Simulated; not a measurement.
# Rb2VCl4, PBEsol: a self-consistent calculation at fixed positions

Program: an electronic-structure code (development build), plane waves with its own PAW datasets. The cell is a known structure type with other elements put in, at an estimated volume. It was generated, and needn't be a real material.

## Input

Lengths are in Å, energies in eV and positions fractional. Keys for the starting density, mixing and convergence are left out.

```yaml
crystal:
  lattice:
    - [0.0, 5.229612, 0.0]
    - [5.229612, 0.0, 0.0]
    - [2.614806, 2.614806, -8.01884]
  atoms:
    - { symbol: Rb, position: [0.362, 0.362, 0.276] }
    - { symbol: Rb, position: [0.638, 0.638, 0.724] }
    - { symbol: V, position: [0.0, 0.0, 0.0] }
    - { symbol: Cl, position: [0.6544, 0.1544, 0.6912] }
    - { symbol: Cl, position: [0.1544, 0.6544, 0.6912] }
    - { symbol: Cl, position: [0.3456, 0.8456, 0.3088] }
    - { symbol: Cl, position: [0.8456, 0.3456, 0.3088] }
kpoints:
  mp_grid: { grid: [4, 4, 3], shift: [0.5, 0.5, 0.5] }
magnetization:
  spin_polarized: false
scf:
  occupations: { method: methfessel_paxton, width: 0.0442 }
  lower_state_search: "off"
hamiltonian:
  pseudopotentials: { kind: paw }
  xc: pbesol
basis:
  ecutwfc: 420
```

## Result

- Free energy: -13560.9380 eV per cell, -1937.2769 eV per atom (its zero depends on the PAW datasets)
- Energy extrapolated to zero smearing: -13560.9353 eV per cell
- Valence electrons: 59
- k-points at the start of the run: 16
- Spin: not polarised

Electrons near each atom are the smooth valence density's integral over a sphere (radii in Å: Rb 1.40, V 1.40, Cl 1.28). The spheres may overlap, only waves up to 11 Å⁻¹ are summed, and the values aren't ionic charges.

| Atom | Electrons |
|---|---|
| Rb 1 | 7.71 |
| Rb 2 | 7.71 |
| V 3 | 11.24 |
| Cl 4 | 6.19 |
| Cl 5 | 6.19 |
| Cl 6 | 6.19 |
| Cl 7 | 6.19 |

Long-wave Fourier components of the smooth valence density, as its integral over the cell times exp(-iG·r), in electrons:

| h k l | d, Å | Re | Im |
|---|---|---|---|
| 0 0 1 | 8.019 | -0.19 | 0.00 |
| 0 1 0 | 4.972 | 2.01 | 0.00 |
| 0 1 1 | 4.972 | 2.01 | 0.00 |
| 1 0 0 | 4.972 | 2.01 | 0.00 |
| 1 0 1 | 4.972 | 2.01 | 0.00 |
| 0 0 2 | 4.009 | -15.8 | 0.00 |
| 0 1 2 | 3.738 | 18.5 | 0.00 |
| 0 1 -1 | 3.738 | 18.5 | 0.00 |
| 1 0 2 | 3.738 | 18.5 | 0.00 |
| 1 0 -1 | 3.738 | 18.5 | 0.00 |
| 1 1 1 | 3.698 | 1.71 | 0.00 |
| 1 -1 0 | 3.698 | 1.71 | 0.00 |
| 1 1 0 | 3.358 | 13.0 | 0.00 |
| 1 1 2 | 3.358 | 13.0 | 0.00 |

This state isn't known to be the ground state.
